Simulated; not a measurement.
# Hg4Br4S4Cu4, r2SCAN: a self-consistent calculation at fixed positions

Program: an electronic-structure code (development build), plane waves with its own PAW datasets. The cell matches entry 1535021 of the Crystallography Open Database, at 0.990 times its volume per atom.

## Input

Lengths are in Å, energies in eV and positions fractional. Keys for the starting density, mixing and convergence are left out.

```yaml
crystal:
  lattice:
    - [9.974011, 0.0, 0.0]
    - [0.0, 9.151712, 0.0]
    - [0.0, 0.0, 4.123552]
  atoms:
    - { symbol: Hg, position: [0.25, 0.22347, 0.5] }
    - { symbol: Hg, position: [0.75, 0.77653, 0.5] }
    - { symbol: Br, position: [0.25, 0.9779, 0.0] }
    - { symbol: Br, position: [0.75, 0.0221, 0.0] }
    - { symbol: Hg, position: [0.5, 0.5, 0.5] }
    - { symbol: Hg, position: [0.0, 0.5, 0.5] }
    - { symbol: S, position: [0.4852, 0.2428, 0.5] }
    - { symbol: S, position: [0.5148, 0.7572, 0.5] }
    - { symbol: S, position: [0.9852, 0.7572, 0.5] }
    - { symbol: S, position: [0.0148, 0.2428, 0.5] }
    - { symbol: Br, position: [0.25, 0.5371, 0.0] }
    - { symbol: Br, position: [0.75, 0.4629, 0.0] }
    - { symbol: Cu, position: [0.5758, 0.2064, 0.0] }
    - { symbol: Cu, position: [0.4242, 0.7936, 0.0] }
    - { symbol: Cu, position: [0.0758, 0.7936, 0.0] }
    - { symbol: Cu, position: [0.9242, 0.2064, 0.0] }
kpoints:
  mp_grid: { grid: [2, 2, 5], shift: [0.5, 0.0, 0.5] }
magnetization:
  spin_polarized: false
scf:
  occupations: { method: fermi_dirac }
  lower_state_search: "off"
hamiltonian:
  pseudopotentials: { kind: paw }
  xc: r2scan
basis:
  ecutwfc: 500
```

## Result

- Free energy: -96636.8554 eV per cell, -6039.8035 eV per atom (its zero depends on the PAW datasets)
- Energy extrapolated to zero smearing: -96636.8553 eV per cell
- Valence electrons: 208
- k-points at the start of the run: 6
- Spin: not polarised

Electrons near each atom are the smooth valence density's integral over a sphere (radii in Å: Hg 1.40, Br 1.40, S 1.32, Cu 1.40). The spheres may overlap, only waves up to 11 Å⁻¹ are summed, and the values aren't ionic charges.

| Atom | Electrons |
|---|---|
| Hg 1 | 18.67 |
| Hg 2 | 18.67 |
| Br 3 | 6.17 |
| Br 4 | 6.17 |
| Hg 5 | 18.65 |
| Hg 6 | 18.65 |
| S 7 | 5.54 |
| S 8 | 5.54 |
| S 9 | 5.54 |
| S 10 | 5.54 |
| Br 11 | 6.06 |
| Br 12 | 6.06 |
| Cu 13 | 18.54 |
| Cu 14 | 18.54 |
| Cu 15 | 18.54 |
| Cu 16 | 18.54 |

Long-wave Fourier components of the smooth valence density, as the integral over the cell of the density times exp(-iG·r), in electrons:

| h k l | d, Å | Re | Im |
|---|---|---|---|
| 0 1 0 | 9.152 | -10.4 | 0.00 |
| 1 1 0 | 6.743 | -1.34 | 0.00 |
| 1 -1 0 | 6.743 | 1.34 | 0.00 |
| 2 0 0 | 4.987 | 36.4 | 0.00 |
| 0 2 0 | 4.576 | -54.1 | 0.00 |
| 2 1 0 | 4.379 | -25.5 | 0.00 |
| 2 -1 0 | 4.379 | -25.5 | 0.00 |
| 1 2 0 | 4.159 | 3.94 | 0.00 |
| 1 -2 0 | 4.159 | -3.94 | 0.00 |
| 0 0 1 | 4.124 | 6.31 | 0.00 |
| 0 1 1 | 3.760 | 40.9 | 0.00 |
| 0 1 -1 | 3.760 | 40.9 | 0.00 |
| 1 1 1 | 3.518 | 58.9 | 0.00 |
| 1 1 -1 | 3.518 | 58.9 | 0.00 |

This state isn't known to be the ground state.
